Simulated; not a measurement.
# Br6Ir2, PBE: a self-consistent calculation at fixed positions

Program: an electronic-structure code (development build), plane waves with its own PAW datasets. The cell is disordered. It was generated, and needn't be a real material.

## Input

Lengths are in Å, energies in eV and positions fractional. Keys for the starting density, mixing and convergence are left out.

```yaml
crystal:
  lattice:
    - [6.402562, -0.774427, -0.992685]
    - [-0.37857, 6.238974, -0.113666]
    - [-0.07191, -0.595111, 5.775853]
  atoms:
    - { symbol: Br, position: [0.245581, 0.386738, 0.803793] }
    - { symbol: Br, position: [0.785167, 0.180052, 0.672509] }
    - { symbol: Br, position: [0.701512, 0.892046, 0.207248] }
    - { symbol: Br, position: [0.961898, 0.708827, 0.878468] }
    - { symbol: Ir, position: [0.664215, 0.379049, 0.144938] }
    - { symbol: Ir, position: [0.242964, 0.110041, 0.308971] }
    - { symbol: Br, position: [0.382277, 0.95251, 0.803694] }
    - { symbol: Br, position: [0.112234, 0.625096, 0.406773] }
kpoints:
  mp_grid: { grid: [3, 3, 3], shift: [0.5, 0.5, 0.0] }
magnetization:
  spin_polarized: false
scf:
  occupations: { method: fermi_dirac }
  lower_state_search: "off"
hamiltonian:
  pseudopotentials: { kind: paw }
  xc: pbe
basis:
  ecutwfc: 420
```

## Result

- Free energy: -40558.6597 eV per cell, -5069.8325 eV per atom (its zero depends on the PAW datasets)
- Energy extrapolated to zero smearing: -40558.3846 eV per cell
- Valence electrons: 76
- k-points at the start of the run: 14
- Spin: not polarised

Electrons near each atom are the smooth valence density's integral over a sphere (radii in Å: Br 1.40, Ir 1.40). The spheres may overlap, only waves up to 11 Å⁻¹ are summed, and the values aren't ionic charges.

| Atom | Electrons |
|---|---|
| Br 1 | 5.84 |
| Br 2 | 5.85 |
| Br 3 | 5.83 |
| Br 4 | 5.85 |
| Ir 5 | 15.24 |
| Ir 6 | 15.23 |
| Br 7 | 5.85 |
| Br 8 | 5.86 |

Long-wave Fourier components of the smooth valence density, as the integral over the cell of the density times exp(-iG·r), in electrons:

| h k l | d, Å | Re | Im |
|---|---|---|---|
| 1 0 0 | 6.324 | -1.63 | -2.92 |
| 0 1 0 | 6.085 | 3.11 | -13.7 |
| 0 0 1 | 5.675 | 5.48 | -14.2 |
| 1 -1 0 | 4.892 | -2.30 | -19.3 |
| 1 0 -1 | 4.651 | -7.85 | 6.38 |
| 0 1 -1 | 4.501 | 0.83 | 1.96 |
| 1 1 0 | 4.008 | -2.17 | -2.49 |
| 1 0 1 | 3.896 | -4.04 | 15.2 |
| 0 1 1 | 3.870 | -14.6 | -1.62 |
| 1 -1 -1 | 3.734 | 14.8 | 2.15 |
| 1 -1 1 | 3.677 | -14.4 | -14.1 |
| 1 1 -1 | 3.657 | 13.9 | 1.99 |
| 2 0 0 | 3.162 | -20.0 | -9.13 |
| 2 -1 0 | 3.063 | -1.05 | -5.79 |

This state isn't known to be the ground state.
